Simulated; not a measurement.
# Pb2Fe2O6, LDA +U: a self-consistent calculation at fixed positions

Program: an electronic-structure code (development build), plane waves with its own PAW datasets. The cell is a known structure type with other elements put in, at an estimated volume. It was generated, and needn't be a real material.

## Input

Lengths are in Å, energies in eV and positions fractional. Keys for the starting density, mixing and convergence are left out.

```yaml
crystal:
  lattice:
    - [5.562537, 0.0, 0.0]
    - [-2.7812685, 4.8173071, 0.0]
    - [-2.7812685, 1.6057687, 4.61435931]
  atoms:
    - { symbol: Pb, position: [0.0, 0.0, 0.0] }
    - { symbol: Pb, position: [0.5, 0.5, 0.5] }
    - { symbol: Fe, position: [0.22288, 0.77712, 0.66864], spin: 4.0 }
    - { symbol: Fe, position: [0.72288, 0.27712, 0.16864], spin: 4.0 }
    - { symbol: O, position: [0.40564, 0.06156, 0.86632] }
    - { symbol: O, position: [0.93844, 0.47776, 0.86632] }
    - { symbol: O, position: [0.52224, 0.59436, 0.86632] }
    - { symbol: O, position: [0.43844, 0.09436, 0.36632] }
    - { symbol: O, position: [0.02224, 0.56156, 0.36632] }
    - { symbol: O, position: [0.90564, 0.97776, 0.36632] }
kpoints:
  mp_grid: { grid: [4, 4, 4], shift: [0.0, 0.0, 0.5] }
magnetization:
  spin_polarized: true
scf:
  occupations: { method: fermi_dirac }
hamiltonian:
  pseudopotentials: { kind: paw }
  xc: lda
  hubbard:
    projectors: all-electron-ortho-atomic
    sites:
      - { species: Fe, l: d, u_eff: 6.92 }
      - { species: O, l: p, u_eff: 3.23 }
basis:
  ecutwfc: 420
```

## Result

- Free energy: -35357.0261 eV per cell, -3535.7026 eV per atom (its zero depends on the PAW datasets)
- Energy extrapolated to zero smearing: -35356.9436 eV per cell
- Valence electrons: 96
- k-points at the start of the run: 32 (the crystal's symmetry wasn't imposed)
- Spin: collinear
- Total spin moment of the cell: about 0.0 μB

Electrons near each atom are the smooth valence density's integral over a sphere (radii in Å: Pb 1.40, Fe 1.40, O 0.95). The spheres may overlap, only waves up to 11 Å⁻¹ are summed, and the values aren't ionic charges. The spin moments are the program's own, from other spheres that don't overlap.

| Atom | Electrons | Spin moment, μB |
|---|---|---|
| Pb 1 | 11.87 | -0.01 |
| Pb 2 | 11.87 | 0.01 |
| Fe 3 | 15.80 | -3.96 |
| Fe 4 | 15.80 | 3.96 |
| O 5 | 5.67 | -0.04 |
| O 6 | 5.67 | -0.04 |
| O 7 | 5.67 | -0.04 |
| O 8 | 5.67 | 0.04 |
| O 9 | 5.67 | 0.04 |
| O 10 | 5.67 | 0.04 |

Long-wave Fourier components of the smooth valence density, as its integral over the cell times exp(-iG·r), in electrons:

| h k l | d, Å | Re | Im |
|---|---|---|---|
| 0 1 1 | 3.954 | -11.5 | -14.9 |
| 1 0 -1 | 3.954 | -11.5 | 14.9 |
| 1 -1 0 | 3.954 | -11.5 | -14.9 |
| 0 1 -1 | 2.811 | 25.6 | -7.56 |
| 1 0 1 | 2.811 | 25.6 | 7.56 |
| 1 -1 -2 | 2.811 | 25.6 | -7.56 |
| 1 1 0 | 2.781 | 25.5 | 0.00 |
| 1 -2 -1 | 2.781 | 25.5 | 0.00 |
| 2 -1 -1 | 2.781 | 25.5 | 0.00 |
| 1 1 -1 | 2.382 | -7.69 | -6.84 |
| 1 -2 0 | 2.382 | 7.69 | -6.84 |
| 1 1 1 | 2.382 | 7.69 | -6.84 |
| 1 -2 -2 | 2.382 | -7.69 | -6.84 |
| 2 -1 0 | 2.382 | -7.69 | 6.84 |

This state isn't known to be the ground state.
